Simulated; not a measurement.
# TbO2, r2SCAN +U with spin-orbit coupling: a self-consistent calculation at fixed positions

Program: an electronic-structure code (development build), plane waves with its own PAW datasets. The cell is a known structure type with other elements put in, at an estimated volume. It was generated, and needn't be a real material.

## Input

Lengths are in Å, energies in eV and positions fractional. Keys for the starting density, mixing and convergence are left out.

```yaml
crystal:
  lattice:
    - [0.0, 2.54366412, 2.54366412]
    - [2.54366412, 0.0, 2.54366412]
    - [2.54366412, 2.54366412, 0.0]
  atoms:
    - { symbol: Tb, position: [0.0, 0.0, 0.0] }
    - { symbol: O, position: [0.25, 0.25, 0.25] }
    - { symbol: O, position: [0.75, 0.75, 0.75] }
kpoints:
  mp_grid: { grid: [6, 6, 6], shift: [0.0, 0.0, 0.0] }
magnetization:
  noncollinear: true
  spin_orbit: true
scf:
  occupations: { method: fermi_dirac, width: 0.0107 }
hamiltonian:
  pseudopotentials: { kind: paw_fr }
  xc: r2scan
  hubbard:
    projectors: all-electron-ortho-atomic
    sites: [{ species: Tb, l: f, u: 4.42, j: 0.69 }]
basis:
  ecutwfc: 500
```

## Result

- Free energy: -11072.2285 eV per cell, -3690.7428 eV per atom (its zero depends on the PAW datasets)
- Energy extrapolated to zero smearing: -11072.2278 eV per cell
- Valence electrons: 31
- k-points at the start of the run: 112 (the crystal's symmetry wasn't imposed)
- Spin: spinor wavefunctions, with every site's spin moment under 0.01 μB

Electrons near each atom are the smooth valence density's integral over a sphere (radii in Å: Tb 1.40, O 0.95). The spheres may overlap, only waves up to 11 Å⁻¹ are summed, and the values aren't ionic charges.

| Atom | Electrons |
|---|---|
| Tb 1 | 17.27 |
| O 2 | 5.77 |
| O 3 | 5.77 |

Eigenvalues of the Hubbard occupation matrices (spin and orbital together):

- Tb 1 4f: 0.02 0.02 0.02 0.02 0.05 0.05 0.94 0.94 0.99 0.99 0.99 0.99 0.99 0.99

Long-wave Fourier components of the smooth valence density, as its integral over the cell times exp(-iG·r), in electrons:

| h k l | d, Å | Re | Im |
|---|---|---|---|
| 0 0 1 | 2.937 | 11.4 | 0.00 |
| 0 1 0 | 2.937 | 11.4 | 0.00 |
| 1 0 0 | 2.937 | 11.4 | 0.00 |
| 1 1 1 | 2.937 | 11.4 | 0.00 |
| 0 1 1 | 2.544 | 1.99 | 0.00 |
| 1 0 1 | 2.544 | 1.99 | 0.00 |
| 1 1 0 | 2.544 | 1.95 | 0.00 |
| 0 1 -1 | 1.799 | 11.6 | 0.00 |
| 1 0 -1 | 1.799 | 11.6 | 0.00 |
| 1 1 2 | 1.799 | 11.6 | 0.00 |
| 1 2 1 | 1.799 | 11.7 | 0.00 |
| 1 -1 0 | 1.799 | 11.6 | 0.00 |
| 2 1 1 | 1.799 | 11.7 | 0.00 |
| 0 1 2 | 1.534 | 4.78 | 0.00 |

A later search on this cell and these settings reached a state 1950 meV per atom lower, so the state above isn't the ground state. An open f shell has many self-consistent states, and a run often ends in a higher one.
